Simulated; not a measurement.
# NiY2CoO5, a composed functional: a self-consistent calculation at fixed positions

Program: an electronic-structure code (development build), plane waves with its own PAW datasets. The cell is a known structure type with other elements put in, at an estimated volume. It was generated, and needn't be a real material.

## Input

Lengths are in Å, energies in eV and positions fractional. Keys for the starting density, mixing and convergence are left out.

```yaml
crystal:
  lattice:
    - [0.0, 5.34377441, 0.0]
    - [3.48861913, 0.0, 0.0]
    - [1.74430957, 2.67188671, -5.25148054]
  atoms:
    - { symbol: Ni, position: [0.5, 0.0, 0.0] }
    - { symbol: "Y", position: [0.2027, 0.2027, 0.5946] }
    - { symbol: "Y", position: [0.7973, 0.7973, 0.4054] }
    - { symbol: Co, position: [0.0, 0.5, 0.0] }
    - { symbol: O, position: [0.3895, 0.6487, 0.7026] }
    - { symbol: O, position: [0.9079, 0.6487, 0.7026] }
    - { symbol: O, position: [0.6105, 0.3513, 0.2974] }
    - { symbol: O, position: [0.0921, 0.3513, 0.2974] }
    - { symbol: O, position: [0.0, 0.0, 0.0] }
kpoints:
  mp_grid: { grid: [4, 5, 4], shift: [0.0, 0.0, 0.0] }
magnetization:
  spin_polarized: false
scf:
  occupations: { method: fermi_dirac, width: 0.1091 }
  lower_state_search: "off"
hamiltonian:
  pseudopotentials: { kind: paw }
  xc: { exchange: rpbe, correlation: pbe }
basis:
  ecutwfc: 420
```

## Result

- Free energy: -21534.8701 eV per cell, -2392.7633 eV per atom (its zero depends on the PAW datasets)
- Energy extrapolated to zero smearing: -21534.6724 eV per cell
- Valence electrons: 87
- k-points at the start of the run: 27
- Spin: not polarised

Electrons near each atom are the smooth valence density's integral over a sphere (radii in Å: Ni 1.38, Y 1.40, Co 1.39, O 0.95). The spheres may overlap, only waves up to 11 Å⁻¹ are summed, and the values aren't ionic charges.

| Atom | Electrons |
|---|---|
| Ni 1 | 16.84 |
| Y 2 | 9.62 |
| Y 3 | 9.62 |
| Co 4 | 18.26 |
| O 5 | 5.77 |
| O 6 | 5.77 |
| O 7 | 5.77 |
| O 8 | 5.77 |
| O 9 | 5.97 |

Long-wave Fourier components of the smooth valence density, as its integral over the cell times exp(-iG·r), in electrons:

| h k l | d, Å | Re | Im |
|---|---|---|---|
| 0 0 1 | 5.252 | 16.5 | 0.00 |
| 1 0 0 | 4.763 | 9.65 | 0.00 |
| 1 0 1 | 4.763 | 9.65 | 0.00 |
| 0 1 0 | 3.311 | -2.03 | 0.00 |
| 0 1 1 | 3.311 | -2.03 | 0.00 |
| 1 0 2 | 2.929 | -5.81 | 0.00 |
| 1 0 -1 | 2.929 | -5.81 | 0.00 |
| 1 1 1 | 2.921 | -11.9 | 0.00 |
| 1 -1 0 | 2.921 | -11.9 | 0.00 |
| 2 0 1 | 2.672 | 21.5 | 0.00 |
| 0 0 2 | 2.626 | 18.2 | 0.00 |
| 1 1 0 | 2.553 | -26.9 | 0.00 |
| 1 -1 -1 | 2.553 | -26.9 | 0.00 |
| 1 1 2 | 2.553 | -26.9 | 0.00 |

This state isn't known to be the ground state.
